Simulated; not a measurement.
# Co, PBE: a self-consistent calculation at fixed positions

Program: an electronic-structure code (development build), plane waves with its own PAW datasets. The system is an isolated atom, molecule or cluster in a periodic box.

## Input

Lengths are in Å, energies in eV and positions fractional. Keys for the starting density, mixing and convergence are left out.

```yaml
crystal:
  lattice:
    - [7.822512, 0.0, 0.0]
    - [0.0, 7.921871, 0.0]
    - [0.0, 0.0, 7.539919]
  atoms:
    - { symbol: Co, position: [0.5, 0.5, 0.5], spin: 3.0 }
kpoints:
  mp_grid: { grid: [1, 1, 1], shift: [0.0, 0.0, 0.0] }
magnetization:
  spin_polarized: true
scf:
  occupations: { method: gaussian, width: 0.031 }
hamiltonian:
  pseudopotentials: { kind: paw }
  xc: pbe
basis:
  ecutwfc: 420
```

## Result

- Free energy: -5121.1861 eV per cell, -5121.1861 eV per atom (its zero depends on the PAW datasets)
- Energy extrapolated to zero smearing: -5121.1861 eV per cell
- Valence electrons: 17
- k-points at the start of the run: 1 (the crystal's symmetry wasn't imposed)
- Spin: collinear
- Total spin moment of the cell: about 3.0 μB

Electrons near each atom are the smooth valence density's integral over a sphere (radii in Å: Co 1.39). The spheres may overlap, only waves up to 11 Å⁻¹ are summed, and the values aren't ionic charges. The spin moments are the program's own, from other spheres that don't overlap.

| Atom | Electrons | Spin moment, μB |
|---|---|---|
| Co 1 | 15.71 | 2.99 |

Long-wave Fourier components of the smooth valence density, as its integral over the cell times exp(-iG·r), in electrons:

| h k l | d, Å | Re | Im |
|---|---|---|---|
| 0 1 0 | 7.922 | -16.1 | 0.00 |
| 1 0 0 | 7.822 | -16.0 | 0.00 |
| 0 0 1 | 7.540 | -16.0 | 0.00 |
| 1 1 0 | 5.566 | 15.3 | 0.00 |
| 1 -1 0 | 5.566 | 15.2 | 0.00 |
| 0 1 1 | 5.462 | 15.3 | 0.00 |
| 0 1 -1 | 5.462 | 15.1 | 0.00 |
| 1 0 1 | 5.429 | 15.1 | 0.00 |
| 1 0 -1 | 5.429 | 15.2 | 0.00 |
| 1 1 1 | 4.478 | -14.5 | 0.00 |
| 1 1 -1 | 4.478 | -14.6 | 0.00 |
| 1 -1 1 | 4.478 | -14.4 | 0.00 |
| 1 -1 -1 | 4.478 | -14.6 | 0.00 |
| 0 2 0 | 3.961 | 14.0 | 0.00 |

This state isn't known to be the ground state.
